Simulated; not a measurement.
# CuBr2Ca2O2, a composed functional: a self-consistent calculation at fixed positions

Program: an electronic-structure code (development build), plane waves with its own PAW datasets. The cell is a known structure type with other elements put in, at an estimated volume. It was generated, and needn't be a real material.

## Input

Lengths are in Å, energies in eV and positions fractional. Keys for the starting density, mixing and convergence are left out.

```yaml
crystal:
  lattice:
    - [0.0, 3.961719, 0.0]
    - [3.961719, 0.0, 0.0]
    - [1.980859, 1.980859, -7.698159]
  atoms:
    - { symbol: Cu, position: [0.5, 0.5, 0.0] }
    - { symbol: Br, position: [0.31738, 0.31738, 0.36524] }
    - { symbol: Br, position: [0.68262, 0.68262, 0.63476] }
    - { symbol: Ca, position: [0.10434, 0.10434, 0.79132] }
    - { symbol: Ca, position: [0.89566, 0.89566, 0.20868] }
    - { symbol: O, position: [0.5, 0.0, 0.0] }
    - { symbol: O, position: [0.0, 0.5, 0.0] }
kpoints:
  mp_grid: { grid: [3, 3, 2], shift: [0, 0, 0] }
magnetization:
  spin_polarized: false
scf:
  occupations: { method: fermi_dirac }
hamiltonian:
  pseudopotentials: { kind: paw }
  xc: { exchange: pbe, correlation: pbe, exx: { coeff: 0.131 } }
basis:
  ecutwfc: 420
```

## Result

The hybrid ran on the mesh above. Its free energy and density were then corrected to a 5×5×3 mesh, by adding the change that a PBE run showed between the two meshes.

- Free energy: -16970.4517 eV per cell, -2424.3502 eV per atom (its zero depends on the PAW datasets)
- Valence electrons: 65
- k-points at the start of the run: 8
- Spin: not polarised

Electrons near each atom are the smooth valence density's integral over a sphere (radii in Å: Cu 1.40, Br 1.40, Ca 1.40, O 0.95). The spheres may overlap, only waves up to 11 Å⁻¹ are summed, and the values aren't ionic charges.

| Atom | Electrons |
|---|---|
| Cu 1 | 18.98 |
| Br 2 | 6.19 |
| Br 3 | 6.19 |
| Ca 4 | 8.44 |
| Ca 5 | 8.44 |
| O 6 | 5.66 |
| O 7 | 5.66 |

Long-wave Fourier components of the smooth valence density, as its integral over the cell times exp(-iG·r), in electrons:

| h k l | d, Å | Re | Im |
|---|---|---|---|
| 0 0 1 | 7.698 | 26.1 | 0.00 |
| 0 0 2 | 3.849 | 13.6 | 0.00 |
| 0 1 0 | 3.837 | -8.68 | 0.00 |
| 0 1 1 | 3.837 | -8.68 | 0.00 |
| 1 0 0 | 3.837 | -8.68 | 0.00 |
| 1 0 1 | 3.837 | -8.68 | 0.00 |
| 0 1 2 | 3.136 | -13.2 | 0.00 |
| 0 1 -1 | 3.136 | -13.2 | 0.00 |
| 1 0 2 | 3.136 | -13.2 | 0.00 |
| 1 0 -1 | 3.136 | -13.2 | 0.00 |
| 1 1 1 | 2.801 | 21.0 | 0.00 |
| 1 -1 0 | 2.801 | 21.0 | 0.00 |
| 1 1 0 | 2.632 | 5.10 | 0.00 |
| 1 1 2 | 2.632 | 5.10 | 0.00 |

This state isn't known to be the ground state.
